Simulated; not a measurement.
# Hf10Sn10Ni10, a composed functional: a self-consistent calculation at fixed positions

Program: an electronic-structure code (development build), plane waves with its own PAW datasets. The cell is a slab in vacuum. It was generated, and needn't be a real material.

## Input

Lengths are in Å, energies in eV and positions fractional. Keys for the starting density, mixing and convergence are left out.

```yaml
crystal:
  lattice:
    - [4.341265, 0.0, 0.0]
    - [0.194647, -4.387498, 0.0]
    - [0.0, 0.0, 42.781654]
  atoms:
    - { symbol: Hf, position: [0.444459, 0.138059, 0.053232] }
    - { symbol: Hf, position: [0.917383, 0.586796, 0.122052] }
    - { symbol: Hf, position: [0.528598, 0.052183, 0.195193] }
    - { symbol: Hf, position: [0.047387, 0.514297, 0.268116] }
    - { symbol: Hf, position: [0.624582, 0.968219, 0.334348] }
    - { symbol: Hf, position: [0.142937, 0.497751, 0.41087] }
    - { symbol: Hf, position: [0.709065, 0.944225, 0.47775] }
    - { symbol: Hf, position: [0.259625, 0.449704, 0.556016] }
    - { symbol: Hf, position: [0.80131, 0.923254, 0.6255] }
    - { symbol: Hf, position: [0.360086, 0.386319, 0.695383] }
    - { symbol: Sn, position: [0.890892, 0.084271, 0.016525] }
    - { symbol: Sn, position: [0.417099, 0.585114, 0.087669] }
    - { symbol: Sn, position: [0.00066, 0.05371, 0.160897] }
    - { symbol: Sn, position: [0.552176, 0.567766, 0.231084] }
    - { symbol: Sn, position: [0.084952, 0.98551, 0.299996] }
    - { symbol: Sn, position: [0.668077, 0.491079, 0.372975] }
    - { symbol: Sn, position: [0.15428, 0.999285, 0.445869] }
    - { symbol: Sn, position: [0.718646, 0.471127, 0.514548] }
    - { symbol: Sn, position: [0.282412, 0.922348, 0.585474] }
    - { symbol: Sn, position: [0.822821, 0.361531, 0.661413] }
    - { symbol: Ni, position: [0.400555, 0.59078, 0.019084] }
    - { symbol: Ni, position: [0.959155, 0.076972, 0.091907] }
    - { symbol: Ni, position: [0.505627, 0.576576, 0.158581] }
    - { symbol: Ni, position: [0.056969, 0.058664, 0.230481] }
    - { symbol: Ni, position: [0.584387, 0.492497, 0.301782] }
    - { symbol: Ni, position: [0.117821, 0.012358, 0.376174] }
    - { symbol: Ni, position: [0.690547, 0.444828, 0.44181] }
    - { symbol: Ni, position: [0.239817, 0.964578, 0.514602] }
    - { symbol: Ni, position: [0.822021, 0.419555, 0.586762] }
    - { symbol: Ni, position: [0.337197, 0.905541, 0.658222] }
kpoints:
  mp_grid: { grid: [4, 4, 1], shift: [0.5, 0.0, 0.0] }
magnetization:
  spin_polarized: false
scf:
  occupations: { method: fermi_dirac }
  lower_state_search: "off"
hamiltonian:
  pseudopotentials: { kind: paw }
  xc: { exchange: { b88: 0.36, rpbe: 0.64 }, correlation: pbe }
basis:
  ecutwfc: 420
```

## Result

- Free energy: -276229.8934 eV per cell, -9207.6631 eV per atom (its zero depends on the PAW datasets)
- Energy extrapolated to zero smearing: -276229.5136 eV per cell
- Valence electrons: 580
- k-points at the start of the run: 8
- Spin: not polarised

Electrons near each atom are the smooth valence density's integral over a sphere (radii in Å: Hf 1.40, Sn 1.40, Ni 1.38). The spheres may overlap, only waves up to 11 Å⁻¹ are summed, and the values aren't ionic charges.

| Atom | Electrons |
|---|---|
| Hf 1 | 24.39 |
| Hf 2 | 24.40 |
| Hf 3 | 24.35 |
| Hf 4 | 24.37 |
| Hf 5 | 24.27 |
| Hf 6 | 24.37 |
| Hf 7 | 24.40 |
| Hf 8 | 24.40 |
| Hf 9 | 24.28 |
| Hf 10 | 23.98 |
| Sn 11 | 12.32 |
| Sn 12 | 12.73 |
| Sn 13 | 12.63 |
| Sn 14 | 12.62 |
| Sn 15 | 12.78 |
| Sn 16 | 12.57 |
| Sn 17 | 12.80 |
| Sn 18 | 12.55 |
| Sn 19 | 12.73 |
| Sn 20 | 12.77 |
| Ni 21 | 17.35 |
| Ni 22 | 17.68 |
| Ni 23 | 17.68 |
| Ni 24 | 17.64 |
| Ni 25 | 17.75 |
| Ni 26 | 17.56 |
| Ni 27 | 17.78 |
| Ni 28 | 17.53 |
| Ni 29 | 17.73 |
| Ni 30 | 17.68 |

Long-wave Fourier components of the smooth valence density, as its integral over the cell times exp(-iG·r), in electrons:

| h k l | d, Å | Re | Im |
|---|---|---|---|
| 0 0 1 | 42.782 | -122 | -162 |
| 0 0 2 | 21.391 | 30.6 | -122 |
| 0 0 3 | 14.261 | 34.5 | -16.5 |
| 0 0 4 | 10.695 | -25.7 | -12.5 |
| 0 0 5 | 8.556 | -8.73 | -56.6 |
| 0 0 6 | 7.130 | 15.9 | -13.9 |
| 0 0 7 | 6.112 | 10.7 | -2.00 |
| 0 0 8 | 5.348 | -23.1 | -23.0 |
| 0 0 9 | 4.753 | 18.8 | -21.9 |
| 0 1 0 | 4.388 | 1.03 | -13.0 |
| 0 1 1 | 4.365 | 12.7 | -10.5 |
| 0 1 -1 | 4.365 | -6.27 | 0.14 |
| 1 0 0 | 4.337 | -13.7 | -1.15 |
| 1 0 1 | 4.315 | 1.84 | -16.5 |

This state isn't known to be the ground state.
